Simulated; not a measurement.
# Ba3V2O8, a composed functional: a self-consistent calculation at fixed positions

Program: an electronic-structure code (development build), plane waves with its own PAW datasets. The cell matches entry 4305862 of the Crystallography Open Database, at 1.023 times its volume per atom.

## Input

Lengths are in Å, energies in eV and positions fractional. Keys for the starting density, mixing and convergence are left out.

```yaml
crystal:
  lattice:
    - [2.91777254, 1.68457139, 7.16206368]
    - [-2.91777254, 1.68457139, 7.16206368]
    - [0.0, -3.36914278, 7.16206368]
  atoms:
    - { symbol: Ba, position: [0.0, 0.0, 0.0] }
    - { symbol: Ba, position: [0.2053, 0.2053, 0.2053] }
    - { symbol: Ba, position: [0.7947, 0.7947, 0.7947] }
    - { symbol: V, position: [0.4076, 0.4076, 0.4076] }
    - { symbol: V, position: [0.5924, 0.5924, 0.5924] }
    - { symbol: O, position: [0.328, 0.328, 0.328] }
    - { symbol: O, position: [0.672, 0.672, 0.672] }
    - { symbol: O, position: [0.7264, 0.2398, 0.7264] }
    - { symbol: O, position: [0.7264, 0.7264, 0.2398] }
    - { symbol: O, position: [0.2398, 0.7264, 0.7264] }
    - { symbol: O, position: [0.2736, 0.7602, 0.2736] }
    - { symbol: O, position: [0.7602, 0.2736, 0.2736] }
    - { symbol: O, position: [0.2736, 0.2736, 0.7602] }
kpoints:
  mp_grid: { grid: [4, 4, 4], shift: [0.0, 0.0, 0.0] }
magnetization:
  spin_polarized: false
scf:
  occupations: { method: fermi_dirac }
  lower_state_search: "off"
hamiltonian:
  pseudopotentials: { kind: paw }
  xc: { exchange: { pbe: 0.3, b88: 0.7 }, correlation: vwn5 }
basis:
  ecutwfc: 420
```

## Result

- Free energy: -28603.7181 eV per cell, -2200.2860 eV per atom (its zero depends on the PAW datasets)
- Energy extrapolated to zero smearing: -28603.7181 eV per cell
- Valence electrons: 104
- k-points at the start of the run: 13
- Spin: not polarised

Electrons near each atom are the smooth valence density's integral over a sphere (radii in Å: Ba 1.40, V 1.40, O 0.95). The spheres may overlap, only waves up to 11 Å⁻¹ are summed, and the values aren't ionic charges.

| Atom | Electrons |
|---|---|
| Ba 1 | 7.35 |
| Ba 2 | 7.38 |
| Ba 3 | 7.38 |
| V 4 | 14.52 |
| V 5 | 14.52 |
| O 6 | 5.71 |
| O 7 | 5.71 |
| O 8 | 5.72 |
| O 9 | 5.72 |
| O 10 | 5.72 |
| O 11 | 5.72 |
| O 12 | 5.72 |
| O 13 | 5.72 |

Long-wave Fourier components of the smooth valence density, as its integral over the cell times exp(-iG·r), in electrons:

| h k l | d, Å | Re | Im |
|---|---|---|---|
| 1 1 1 | 7.162 | -0.71 | 0.00 |
| 0 1 0 | 4.920 | -15.5 | 0.00 |
| 1 0 0 | 4.920 | -15.5 | 0.00 |
| 0 0 1 | 4.920 | -15.5 | 0.00 |
| 0 1 1 | 4.573 | 8.86 | 0.00 |
| 1 0 1 | 4.573 | 8.86 | 0.00 |
| 1 1 0 | 4.573 | 8.86 | 0.00 |
| 1 1 2 | 3.681 | -16.1 | 0.00 |
| 1 2 1 | 3.681 | -16.1 | 0.00 |
| 2 1 1 | 3.681 | -16.1 | 0.00 |
| 2 2 2 | 3.581 | -24.4 | 0.00 |
| 1 2 2 | 3.274 | 18.1 | 0.00 |
| 2 1 2 | 3.274 | 18.1 | 0.00 |
| 2 2 1 | 3.274 | 18.1 | 0.00 |

This state isn't known to be the ground state.
